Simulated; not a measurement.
# Y2F5Cl, PBEsol: a self-consistent calculation at fixed positions

Program: an electronic-structure code (development build), plane waves with its own PAW datasets. The cell is a crystal's, with a point defect. It was generated, and needn't be a real material.

## Input

Lengths are in Å, energies in eV and positions fractional. Keys for the starting density, mixing and convergence are left out.

```yaml
crystal:
  lattice:
    - [2.114904, 3.64354, -0.015901]
    - [-2.11024, 3.640847, -0.004206]
    - [-0.020734, -0.020581, 7.396559]
  atoms:
    - { symbol: "Y", position: [0.339145, 0.326907, 0.249186] }
    - { symbol: "Y", position: [0.645608, 0.642344, 0.74504] }
    - { symbol: F, position: [0.96243, 0.030974, 0.246967] }
    - { symbol: F, position: [0.000414, 0.99331, 0.759433] }
    - { symbol: Cl, position: [0.307916, 0.349824, 0.575262] }
    - { symbol: F, position: [0.666118, 0.657656, 0.061303] }
    - { symbol: F, position: [0.333566, 0.338947, 0.936155] }
    - { symbol: F, position: [0.67059, 0.689105, 0.425948] }
kpoints:
  mp_grid: { grid: [5, 5, 3], shift: [0.5, 0.5, 0.5] }
magnetization:
  spin_polarized: false
scf:
  occupations: { method: fermi_dirac }
  lower_state_search: "off"
hamiltonian:
  pseudopotentials: { kind: paw }
  xc: pbesol
basis:
  ecutwfc: 420
```

## Result

- Free energy: -12667.2187 eV per cell, -1583.4023 eV per atom (its zero depends on the PAW datasets)
- Energy extrapolated to zero smearing: -12667.2187 eV per cell
- Valence electrons: 64
- k-points at the start of the run: 38
- Spin: not polarised

Electrons near each atom are the smooth valence density's integral over a sphere (radii in Å: Y 1.40, F 0.96, Cl 1.28). The spheres may overlap, only waves up to 11 Å⁻¹ are summed, and the values aren't ionic charges.

| Atom | Electrons |
|---|---|
| Y 1 | 8.67 |
| Y 2 | 8.68 |
| F 3 | 6.69 |
| F 4 | 6.70 |
| Cl 5 | 6.44 |
| F 6 | 6.67 |
| F 7 | 6.68 |
| F 8 | 6.69 |

Long-wave Fourier components of the smooth valence density, as its integral over the cell times exp(-iG·r), in electrons:

| h k l | d, Å | Re | Im |
|---|---|---|---|
| 0 0 1 | 7.396 | 1.24 | -0.09 |
| 0 0 2 | 3.698 | -9.71 | 1.36 |
| 1 0 0 | 3.657 | -5.82 | 2.19 |
| 0 1 0 | 3.653 | -6.29 | 0.33 |
| 1 1 0 | 3.642 | -4.34 | -1.16 |
| 1 0 -1 | 3.288 | -0.88 | -1.57 |
| 0 1 1 | 3.278 | -4.44 | -3.05 |
| 1 1 -1 | 3.275 | -2.20 | -0.97 |
| 0 1 -1 | 3.272 | 2.08 | -1.18 |
| 1 0 1 | 3.268 | -1.22 | -1.07 |
| 1 1 1 | 3.260 | 3.81 | 3.23 |
| 1 0 -2 | 2.610 | -11.3 | 0.81 |
| 1 1 -2 | 2.602 | -11.3 | -0.01 |
| 0 1 2 | 2.602 | -10.5 | 3.20 |

This state isn't known to be the ground state.
